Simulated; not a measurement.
# B3NaBa4N6, r2SCAN: a self-consistent calculation at fixed positions

Program: an electronic-structure code (development build), plane waves with its own PAW datasets. The cell is strained, with displaced atoms. It was generated, and needn't be a real material.

## Input

Lengths are in Å, energies in eV and positions fractional. Keys for the starting density, mixing and convergence are left out.

```yaml
crystal:
  lattice:
    - [-3.92623, 4.055056, 4.018731]
    - [3.981278, -4.06157, 4.080294]
    - [3.936369, 4.071709, -4.025246]
  atoms:
    - { symbol: B, position: [0.984478, 0.46954, 0.486837] }
    - { symbol: B, position: [0.501531, 0.991469, 0.483424] }
    - { symbol: B, position: [0.472865, 0.490543, 0.002588] }
    - { symbol: Na, position: [0.01289, 0.031463, 0.026268] }
    - { symbol: Ba, position: [0.494226, 0.480053, 0.501205] }
    - { symbol: Ba, position: [0.51136, 0.004966, 0.994772] }
    - { symbol: Ba, position: [0.997626, 0.996994, 0.515045] }
    - { symbol: Ba, position: [0.978446, 0.497255, 0.99124] }
    - { symbol: "N", position: [0.982454, 0.333008, 0.29232] }
    - { symbol: "N", position: [0.349885, 0.003658, 0.326371] }
    - { symbol: "N", position: [0.968368, 0.640477, 0.64507] }
    - { symbol: "N", position: [0.667023, 0.990059, 0.674668] }
    - { symbol: "N", position: [0.309807, 0.327398, 0.979232] }
    - { symbol: "N", position: [0.684879, 0.659994, 0.012006] }
kpoints:
  mp_grid: { grid: [3, 3, 3], shift: [0.5, 0.5, 0.5] }
magnetization:
  spin_polarized: false
scf:
  occupations: { method: fermi_dirac }
  lower_state_search: "off"
hamiltonian:
  pseudopotentials: { kind: paw }
  xc: r2scan
basis:
  ecutwfc: 500
```

## Result

- Free energy: -28139.7680 eV per cell, -2009.9834 eV per atom (its zero depends on the PAW datasets)
- Energy extrapolated to zero smearing: -28139.7680 eV per cell
- Valence electrons: 88
- k-points at the start of the run: 14
- Spin: not polarised

Electrons near each atom are the smooth valence density's integral over a sphere (radii in Å: B 1.15, Na 1.40, Ba 1.40, N 1.02). The spheres may overlap, only waves up to 11 Å⁻¹ are summed, and the values aren't ionic charges.

| Atom | Electrons |
|---|---|
| B 1 | 4.30 |
| B 2 | 4.14 |
| B 3 | 4.27 |
| Na 4 | 8.32 |
| Ba 5 | 7.36 |
| Ba 6 | 7.37 |
| Ba 7 | 7.36 |
| Ba 8 | 7.40 |
| N 9 | 5.09 |
| N 10 | 5.11 |
| N 11 | 5.01 |
| N 12 | 4.94 |
| N 13 | 5.22 |
| N 14 | 4.87 |

Long-wave Fourier components of the smooth valence density, as the integral over the cell of the density times exp(-iG·r), in electrons:

| h k l | d, Å | Re | Im |
|---|---|---|---|
| 0 1 -1 | 5.741 | 5.47 | -1.34 |
| 1 0 0 | 5.732 | 6.34 | 2.28 |
| 0 1 0 | 5.701 | 4.98 | -3.51 |
| 0 0 1 | 5.678 | 6.68 | -1.00 |
| 1 -1 0 | 5.664 | 5.26 | 0.14 |
| 1 0 -1 | 5.623 | 6.92 | 0.55 |
| 1 -1 1 | 4.063 | 3.80 | 2.69 |
| 1 1 -1 | 4.049 | 4.18 | -1.58 |
| 1 -1 -1 | 3.958 | 4.25 | 1.24 |
| 0 2 -1 | 3.311 | -5.84 | -3.92 |
| 1 1 0 | 3.311 | -8.55 | -2.69 |
| 1 0 1 | 3.310 | -4.34 | -1.89 |
| 1 -2 1 | 3.308 | -9.38 | 1.12 |
| 0 1 -2 | 3.298 | -6.92 | 1.48 |

This state isn't known to be the ground state.
